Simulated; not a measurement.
# Ni2TbP2, PBE: a self-consistent calculation at fixed positions

Program: an electronic-structure code (development build), plane waves with its own PAW datasets. The cell is strained, with displaced atoms. It was generated, and needn't be a real material.

## Input

Lengths are in Å, energies in eV and positions fractional. Keys for the starting density, mixing and convergence are left out.

```yaml
crystal:
  lattice:
    - [-0.025956, 3.838667, -0.034322]
    - [3.860264, -0.025956, -0.011696]
    - [1.931301, 1.947873, -4.622936]
  atoms:
    - { symbol: Ni, position: [0.715803, 0.267456, 0.508247] }
    - { symbol: Ni, position: [0.235911, 0.764202, 0.512674] }
    - { symbol: Tb, position: [0.999248, 0.969362, 0.011164] }
    - { symbol: P, position: [0.406726, 0.35841, 0.245469] }
    - { symbol: P, position: [0.594995, 0.571627, 0.758663] }
kpoints:
  mp_grid: { grid: [5, 5, 4], shift: [0.0, 0.0, 0.0] }
magnetization:
  spin_polarized: false
scf:
  occupations: { method: fermi_dirac }
  lower_state_search: "off"
hamiltonian:
  pseudopotentials: { kind: paw }
  xc: pbe
basis:
  ecutwfc: 420
```

## Result

- Free energy: -23133.9864 eV per cell, -4626.7973 eV per atom (its zero depends on the PAW datasets)
- Energy extrapolated to zero smearing: -23133.5868 eV per cell
- Valence electrons: 65
- k-points at the start of the run: 51
- Spin: not polarised

Electrons near each atom are the smooth valence density's integral over a sphere (radii in Å: Ni 1.38, Tb 1.40, P 1.39). The spheres may overlap, only waves up to 11 Å⁻¹ are summed, and the values aren't ionic charges.

| Atom | Electrons |
|---|---|
| Ni 1 | 18.42 |
| Ni 2 | 18.28 |
| Tb 3 | 17.08 |
| P 4 | 5.27 |
| P 5 | 5.38 |

Long-wave Fourier components of the smooth valence density, as the integral over the cell of the density times exp(-iG·r), in electrons:

| h k l | d, Å | Re | Im |
|---|---|---|---|
| 0 0 1 | 4.599 | -16.4 | 1.03 |
| 0 1 1 | 3.567 | 9.86 | 0.97 |
| 1 0 1 | 3.565 | 12.5 | -0.62 |
| 0 1 0 | 3.551 | 8.88 | 1.71 |
| 1 0 0 | 3.519 | 7.25 | -0.20 |
| 1 -1 0 | 2.740 | -11.8 | -9.20 |
| 1 1 1 | 2.703 | -12.7 | 2.27 |
| 1 0 2 | 2.417 | 8.83 | -1.39 |
| 0 1 2 | 2.408 | 11.3 | 0.68 |
| 0 1 -1 | 2.394 | 10.8 | 2.70 |
| 1 0 -1 | 2.375 | 11.5 | 0.96 |
| 1 -1 1 | 2.363 | 32.2 | 2.06 |
| 1 1 2 | 2.348 | 32.4 | -1.45 |
| 1 -1 -1 | 2.345 | 31.8 | 6.29 |

This state isn't known to be the ground state. Spin polarisation was switched off, and a magnetic state may lie much lower.
